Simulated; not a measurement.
# RbF6SbCs2, a composed functional: a self-consistent calculation at fixed positions

Program: an electronic-structure code (development build), plane waves with its own PAW datasets. The cell is a known structure type with other elements put in, then strained and with its atoms displaced. It was generated, and needn't be a real material.

## Input

Lengths are in Å, energies in eV and positions fractional. Keys for the starting density, mixing and convergence are left out.

```yaml
crystal:
  lattice:
    - [0.131876, 4.662561, 4.664373]
    - [5.068082, -0.11039, 4.906639]
    - [4.914385, 4.751129, 0.043308]
  atoms:
    - { symbol: Rb, position: [0.501056, 0.508992, 0.496429] }
    - { symbol: F, position: [0.764263, 0.220374, 0.239221] }
    - { symbol: F, position: [0.237539, 0.761435, 0.234078] }
    - { symbol: F, position: [0.228274, 0.779138, 0.761315] }
    - { symbol: F, position: [0.745997, 0.246933, 0.772168] }
    - { symbol: F, position: [0.234043, 0.226493, 0.770578] }
    - { symbol: F, position: [0.764869, 0.764524, 0.239582] }
    - { symbol: Sb, position: [0.995127, 0.995924, 0.002152] }
    - { symbol: Cs, position: [0.260512, 0.259681, 0.230349] }
    - { symbol: Cs, position: [0.747344, 0.760161, 0.745656] }
kpoints:
  mp_grid: { grid: [4, 3, 3], shift: [0.5, 0.5, 0.0] }
magnetization:
  spin_polarized: false
scf:
  occupations: { method: fermi_dirac }
  lower_state_search: "off"
hamiltonian:
  pseudopotentials: { kind: paw }
  xc: { exchange: { rpbe: 0.61, b88: 0.39 }, correlation: lyp }
basis:
  ecutwfc: 420
```

## Result

- Free energy: -26008.8411 eV per cell, -2600.8841 eV per atom (its zero depends on the PAW datasets)
- Energy extrapolated to zero smearing: -26008.8411 eV per cell
- Valence electrons: 84
- k-points at the start of the run: 18
- Spin: not polarised

Electrons near each atom are the smooth valence density's integral over a sphere (radii in Å: Rb 1.40, F 0.96, Sb 1.40, Cs 1.40). The spheres may overlap, only waves up to 11 Å⁻¹ are summed, and the values aren't ionic charges.

| Atom | Electrons |
|---|---|
| Rb 1 | 7.57 |
| F 2 | 6.67 |
| F 3 | 6.68 |
| F 4 | 6.68 |
| F 5 | 6.68 |
| F 6 | 6.68 |
| F 7 | 6.69 |
| Sb 8 | 12.79 |
| Cs 9 | 6.68 |
| Cs 10 | 6.68 |

Long-wave Fourier components of the smooth valence density, as its integral over the cell times exp(-iG·r), in electrons:

| h k l | d, Å | Re | Im |
|---|---|---|---|
| 0 1 0 | 5.755 | 9.96 | 0.70 |
| 1 1 1 | 5.577 | 9.93 | 0.83 |
| 0 0 1 | 5.519 | 9.62 | -0.33 |
| 1 0 0 | 5.380 | 7.81 | 0.48 |
| 0 1 1 | 4.919 | 20.2 | -0.88 |
| 1 0 1 | 4.759 | 19.9 | -0.76 |
| 1 1 0 | 4.755 | 20.0 | 1.46 |
| 1 2 1 | 3.524 | 11.7 | -1.26 |
| 0 1 -1 | 3.436 | 10.6 | -1.64 |
| 1 -1 0 | 3.425 | 10.8 | -0.88 |
| 1 1 2 | 3.416 | 10.7 | 0.21 |
| 1 0 -1 | 3.322 | 10.0 | -0.30 |
| 2 1 1 | 3.296 | 9.94 | 0.06 |
| 0 2 1 | 3.012 | 0.78 | 0.78 |

This state isn't known to be the ground state.
